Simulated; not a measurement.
# PrSi2Os2, PBE: a self-consistent calculation at fixed positions

Program: an electronic-structure code (development build), plane waves with its own PAW datasets. The cell is strained, with displaced atoms. It was generated, and needn't be a real material.

## Input

Lengths are in Å, energies in eV and positions fractional. Keys for the starting density, mixing and convergence are left out.

```yaml
crystal:
  lattice:
    - [0.082914, 4.16558, 0.035008]
    - [4.115066, 0.082914, -0.053544]
    - [2.162589, 2.082664, -5.171692]
  atoms:
    - { symbol: Pr, position: [0.990203, 0.976163, 0.005145] }
    - { symbol: Si, position: [0.375785, 0.358673, 0.257923] }
    - { symbol: Si, position: [0.629944, 0.627736, 0.74138] }
    - { symbol: Os, position: [0.73949, 0.247334, 0.487929] }
    - { symbol: Os, position: [0.233339, 0.732883, 0.500254] }
kpoints:
  mp_grid: { grid: [5, 5, 4], shift: [0.0, 0.5, 0.0] }
magnetization:
  spin_polarized: false
scf:
  occupations: { method: fermi_dirac, width: 0.013 }
  lower_state_search: "off"
hamiltonian:
  pseudopotentials: { kind: paw }
  xc: pbe
basis:
  ecutwfc: 420
```

## Result

- Free energy: -30977.8749 eV per cell, -6195.5750 eV per atom (its zero depends on the PAW datasets)
- Energy extrapolated to zero smearing: -30977.8696 eV per cell
- Valence electrons: 53
- k-points at the start of the run: 51
- Spin: not polarised

Electrons near each atom are the smooth valence density's integral over a sphere (radii in Å: Pr 1.40, Si 1.40, Os 1.40). The spheres may overlap, only waves up to 11 Å⁻¹ are summed, and the values aren't ionic charges.

| Atom | Electrons |
|---|---|
| Pr 1 | 10.40 |
| Si 2 | 4.04 |
| Si 3 | 3.92 |
| Os 4 | 15.07 |
| Os 5 | 15.06 |

Long-wave Fourier components of the smooth valence density, as the integral over the cell of the density times exp(-iG·r), in electrons:

| h k l | d, Å | Re | Im |
|---|---|---|---|
| 0 0 1 | 5.161 | -17.0 | -1.29 |
| 1 0 0 | 3.884 | 5.39 | 0.56 |
| 0 1 1 | 3.854 | 4.97 | 0.79 |
| 1 0 1 | 3.838 | 5.44 | 0.32 |
| 0 1 0 | 3.786 | 3.92 | 0.95 |
| 1 1 1 | 2.986 | -10.2 | -2.33 |
| 1 -1 0 | 2.868 | -10.3 | -1.00 |
| 1 0 -1 | 2.675 | 4.82 | 0.36 |
| 0 1 2 | 2.673 | 6.24 | 0.51 |
| 1 0 2 | 2.630 | 4.66 | -0.19 |
| 0 1 -1 | 2.606 | 6.69 | 0.88 |
| 1 1 2 | 2.592 | 19.2 | 4.03 |
| 0 0 2 | 2.580 | 18.0 | 0.84 |
| 1 1 0 | 2.577 | 19.1 | 3.15 |

This state isn't known to be the ground state. Spin polarisation was switched off, and a magnetic state may lie much lower.
